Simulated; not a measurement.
# PrO2Rb, a composed functional: a self-consistent calculation at fixed positions

Program: an electronic-structure code (development build), plane waves with its own PAW datasets. The cell is a known structure type with other elements put in, at an estimated volume. It was generated, and needn't be a real material.

## Input

Lengths are in Å, energies in eV and positions fractional. Keys for the starting density, mixing and convergence are left out.

```yaml
crystal:
  lattice:
    - [3.816676, 0.0, 0.0]
    - [-1.908338, 3.305345, 0.0]
    - [-1.908338, 1.101782, 6.90124]
  atoms:
    - { symbol: Pr, position: [0.5, 0.5, 0.5] }
    - { symbol: O, position: [0.2329, 0.7671, 0.6987] }
    - { symbol: O, position: [0.7671, 0.2329, 0.3013] }
    - { symbol: Rb, position: [0.0, 0.0, 0.0] }
kpoints:
  mp_grid: { grid: [3, 3, 2], shift: [0, 0, 0] }
magnetization:
  spin_polarized: false
scf:
  occupations: { method: fermi_dirac, width: 0.062 }
hamiltonian:
  pseudopotentials: { kind: paw }
  xc:
    exchange: pbe
    correlation: pbe
    exx: { coeff: 0.13, omega: 0.225 }
basis:
  ecutwfc: 420
```

## Result

The hybrid ran on the mesh above. Its free energy and density were then corrected to a 6×6×3 mesh, by adding the change that a PBE run showed between the two meshes.

- Free energy: -11342.7231 eV per cell, -2835.6808 eV per atom (its zero depends on the PAW datasets)
- Valence electrons: 34
- k-points at the start of the run: 8
- Spin: not polarised

Electrons near each atom are the smooth valence density's integral over a sphere (radii in Å: Pr 1.40, O 0.95, Rb 1.40). The spheres may overlap, only waves up to 11 Å⁻¹ are summed, and the values aren't ionic charges.

| Atom | Electrons |
|---|---|
| Pr 1 | 10.26 |
| O 2 | 5.56 |
| O 3 | 5.56 |
| Rb 4 | 7.48 |

Long-wave Fourier components of the smooth valence density, as its integral over the cell times exp(-iG·r), in electrons:

| h k l | d, Å | Re | Im |
|---|---|---|---|
| 0 0 1 | 6.901 | -6.91 | 0.00 |
| 0 0 2 | 3.451 | 3.56 | 0.00 |
| 1 0 0 | 3.264 | -0.53 | 0.00 |
| 0 1 0 | 3.264 | -0.53 | 0.00 |
| 1 -1 -1 | 3.264 | -0.53 | 0.00 |
| 1 0 -1 | 3.149 | 1.15 | 0.00 |
| 0 1 1 | 3.149 | 1.15 | 0.00 |
| 1 -1 0 | 3.149 | 1.15 | 0.00 |
| 0 1 -1 | 2.786 | 16.8 | 0.00 |
| 1 0 1 | 2.786 | 16.8 | 0.00 |
| 1 -1 -2 | 2.786 | 16.8 | 0.00 |
| 1 0 -2 | 2.583 | 3.01 | 0.00 |
| 0 1 2 | 2.583 | 3.01 | 0.00 |
| 1 -1 1 | 2.583 | 3.01 | 0.00 |

A later search on this cell and these settings reached a state 41 meV per atom lower, so the state above isn't the ground state.
